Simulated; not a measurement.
# Pd3Cm, a composed functional: a self-consistent calculation at fixed positions

Program: an electronic-structure code (development build), plane waves with its own PAW datasets. The cell is strained, with displaced atoms. It was generated, and needn't be a real material.

## Input

Lengths are in Å, energies in eV and positions fractional. Keys for the starting density, mixing and convergence are left out.

```yaml
crystal:
  lattice:
    - [4.228276, 0.002502, 0.092063]
    - [0.002502, 4.168114, 0.004514]
    - [0.092063, 0.004514, 4.123444]
  atoms:
    - { symbol: Pd, position: [0.004773, 0.505223, 0.517111] }
    - { symbol: Pd, position: [0.508585, 0.962224, 0.461405] }
    - { symbol: Pd, position: [0.526544, 0.515679, 0.008921] }
    - { symbol: Cm, position: [0.942042, 0.965651, 0.993164] }
kpoints:
  mp_grid: { grid: [4, 4, 5], shift: [0.0, 0.0, 0.5] }
magnetization:
  spin_polarized: false
scf:
  occupations: { method: fermi_dirac, width: 0.1432 }
  lower_state_search: "off"
hamiltonian:
  pseudopotentials: { kind: paw }
  xc: { exchange: { pbe: 0.68, slater: 0.32 }, correlation: lyp }
basis:
  ecutwfc: 420
```

## Result

- Free energy: -36738.9530 eV per cell, -9184.7383 eV per atom (its zero depends on the PAW datasets)
- Energy extrapolated to zero smearing: -36738.3444 eV per cell
- Valence electrons: 72
- k-points at the start of the run: 42
- Spin: not polarised

Electrons near each atom are the smooth valence density's integral over a sphere (radii in Å: Pd 1.40, Cm 1.40). The spheres may overlap, only waves up to 11 Å⁻¹ are summed, and the values aren't ionic charges.

| Atom | Electrons |
|---|---|
| Pd 1 | 17.30 |
| Pd 2 | 17.36 |
| Pd 3 | 17.38 |
| Cm 4 | 15.70 |

Long-wave Fourier components of the smooth valence density, as its integral over the cell times exp(-iG·r), in electrons:

| h k l | d, Å | Re | Im |
|---|---|---|---|
| 1 0 0 | 4.225 | -2.24 | 7.29 |
| 0 1 0 | 4.168 | -2.28 | 7.93 |
| 0 0 1 | 4.120 | -1.22 | -2.14 |
| 1 0 1 | 3.017 | -2.63 | 10.2 |
| 1 1 0 | 2.969 | -3.81 | 0.83 |
| 1 -1 0 | 2.966 | -1.69 | 3.90 |
| 0 1 1 | 2.933 | -1.05 | -2.73 |
| 0 1 -1 | 2.927 | -2.22 | 3.06 |
| 1 0 -1 | 2.887 | -2.95 | -0.01 |
| 1 1 1 | 2.447 | 33.4 | 3.64 |
| 1 -1 1 | 2.441 | 35.9 | -1.23 |
| 1 -1 -1 | 2.374 | 33.6 | -3.06 |
| 1 1 -1 | 2.373 | 33.7 | 1.56 |
| 2 0 0 | 2.113 | 27.9 | -0.03 |

This state isn't known to be the ground state.
